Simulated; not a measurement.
# O16Ca4Ge3Li8, r2SCAN: a self-consistent calculation at fixed positions

Program: an electronic-structure code (development build), plane waves with its own PAW datasets. The cell is a crystal's, with a point defect. It was generated, and needn't be a real material.

## Input

Lengths are in Å, energies in eV and positions fractional. Keys for the starting density, mixing and convergence are left out.

```yaml
crystal:
  lattice:
    - [-2.522825, 7.776422, 3.081404]
    - [7.439456, -2.871526, 3.634196]
    - [2.282999, 2.631699, -3.360867]
  atoms:
    - { symbol: O, position: [0.169768, 0.190273, 0.060578] }
    - { symbol: O, position: [0.15966, 0.673828, 0.569788] }
    - { symbol: O, position: [0.675407, 0.173999, 0.56051] }
    - { symbol: O, position: [0.672634, 0.671437, 0.0629] }
    - { symbol: O, position: [0.324425, 0.012439, 0.648635] }
    - { symbol: O, position: [0.334032, 0.539782, 0.139402] }
    - { symbol: O, position: [0.833057, 0.014683, 0.145807] }
    - { symbol: O, position: [0.832453, 0.528603, 0.649049] }
    - { symbol: O, position: [0.468707, 0.477438, 0.647576] }
    - { symbol: O, position: [0.472267, 0.97434, 0.124424] }
    - { symbol: O, position: [0.971532, 0.479066, 0.157852] }
    - { symbol: O, position: [0.970767, 0.989601, 0.662657] }
    - { symbol: O, position: [0.014424, 0.307357, 0.61274] }
    - { symbol: O, position: [0.038485, 0.813929, 0.156749] }
    - { symbol: O, position: [0.517337, 0.333616, 0.147902] }
    - { symbol: O, position: [0.549086, 0.831947, 0.647154] }
    - { symbol: Ca, position: [0.23447, 0.232987, 0.503995] }
    - { symbol: Ca, position: [0.232427, 0.743678, 0.015976] }
    - { symbol: Ca, position: [0.766229, 0.267967, 0.992267] }
    - { symbol: Ca, position: [0.757785, 0.763604, 0.487965] }
    - { symbol: Ge, position: [0.024147, 0.017472, 0.99498] }
    - { symbol: Ge, position: [0.99449, 0.513101, 0.50178] }
    - { symbol: Ge, position: [0.486581, 0.98451, 0.509225] }
    - { symbol: Li, position: [0.370156, 0.122382, 0.018562] }
    - { symbol: Li, position: [0.366438, 0.617457, 0.51504] }
    - { symbol: Li, position: [0.870609, 0.138436, 0.534733] }
    - { symbol: Li, position: [0.860186, 0.60526, 0.998935] }
    - { symbol: Li, position: [0.12733, 0.360986, 0.997848] }
    - { symbol: Li, position: [0.115312, 0.875854, 0.48734] }
    - { symbol: Li, position: [0.614216, 0.371399, 0.501763] }
    - { symbol: Li, position: [0.621397, 0.886734, 0.958078] }
kpoints:
  mp_grid: { grid: [3, 3, 4], shift: [0.5, 0.0, 0.5] }
magnetization:
  spin_polarized: false
scf:
  occupations: { method: fermi_dirac }
  lower_state_search: "off"
hamiltonian:
  pseudopotentials: { kind: paw }
  xc: r2scan
basis:
  ecutwfc: 500
```

## Result

- Free energy: -30950.2069 eV per cell, -998.3938 eV per atom (its zero depends on the PAW datasets)
- Energy extrapolated to zero smearing: -30950.0188 eV per cell
- Valence electrons: 202
- k-points at the start of the run: 18
- Spin: not polarised

Electrons near each atom are the smooth valence density's integral over a sphere (radii in Å: O 0.95, Ca 1.40, Ge 1.40, Li 1.40). The spheres may overlap, only waves up to 11 Å⁻¹ are summed, and the values aren't ionic charges.

| Atom | Electrons |
|---|---|
| O 1 | 5.98 |
| O 2 | 5.92 |
| O 3 | 5.75 |
| O 4 | 5.40 |
| O 5 | 5.93 |
| O 6 | 5.41 |
| O 7 | 5.76 |
| O 8 | 5.99 |
| O 9 | 5.39 |
| O 10 | 5.73 |
| O 11 | 5.89 |
| O 12 | 5.86 |
| O 13 | 5.77 |
| O 14 | 5.74 |
| O 15 | 5.43 |
| O 16 | 5.80 |
| Ca 17 | 8.58 |
| Ca 18 | 8.73 |
| Ca 19 | 8.56 |
| Ca 20 | 8.59 |
| Ge 21 | 15.46 |
| Ge 22 | 16.10 |
| Ge 23 | 14.94 |
| Li 24 | 3.69 |
| Li 25 | 3.60 |
| Li 26 | 5.05 |
| Li 27 | 4.05 |
| Li 28 | 3.89 |
| Li 29 | 4.11 |
| Li 30 | 3.63 |
| Li 31 | 4.43 |

Long-wave Fourier components of the smooth valence density, as its integral over the cell times exp(-iG·r), in electrons:

| h k l | d, Å | Re | Im |
|---|---|---|---|
| 0 1 0 | 8.065 | 12.9 | 1.04 |
| 1 0 0 | 8.015 | 16.8 | -1.81 |
| 1 -1 0 | 7.259 | -12.4 | -1.12 |
| 1 1 0 | 4.828 | -11.5 | -6.03 |
| 0 0 1 | 4.813 | -11.7 | 1.49 |
| 1 -2 0 | 4.338 | 10.2 | 8.27 |
| 2 -1 0 | 4.314 | 6.96 | -3.48 |
| 1 0 1 | 4.288 | 6.83 | -3.55 |
| 1 -1 1 | 4.213 | 17.4 | -2.60 |
| 0 1 -1 | 4.185 | 6.96 | -5.04 |
| 0 1 1 | 4.083 | 10.4 | 1.38 |
| 0 2 0 | 4.032 | 19.4 | -2.42 |
| 2 0 0 | 4.007 | 21.2 | -1.47 |
| 1 0 -1 | 3.981 | 10.8 | -1.55 |

This state isn't known to be the ground state.
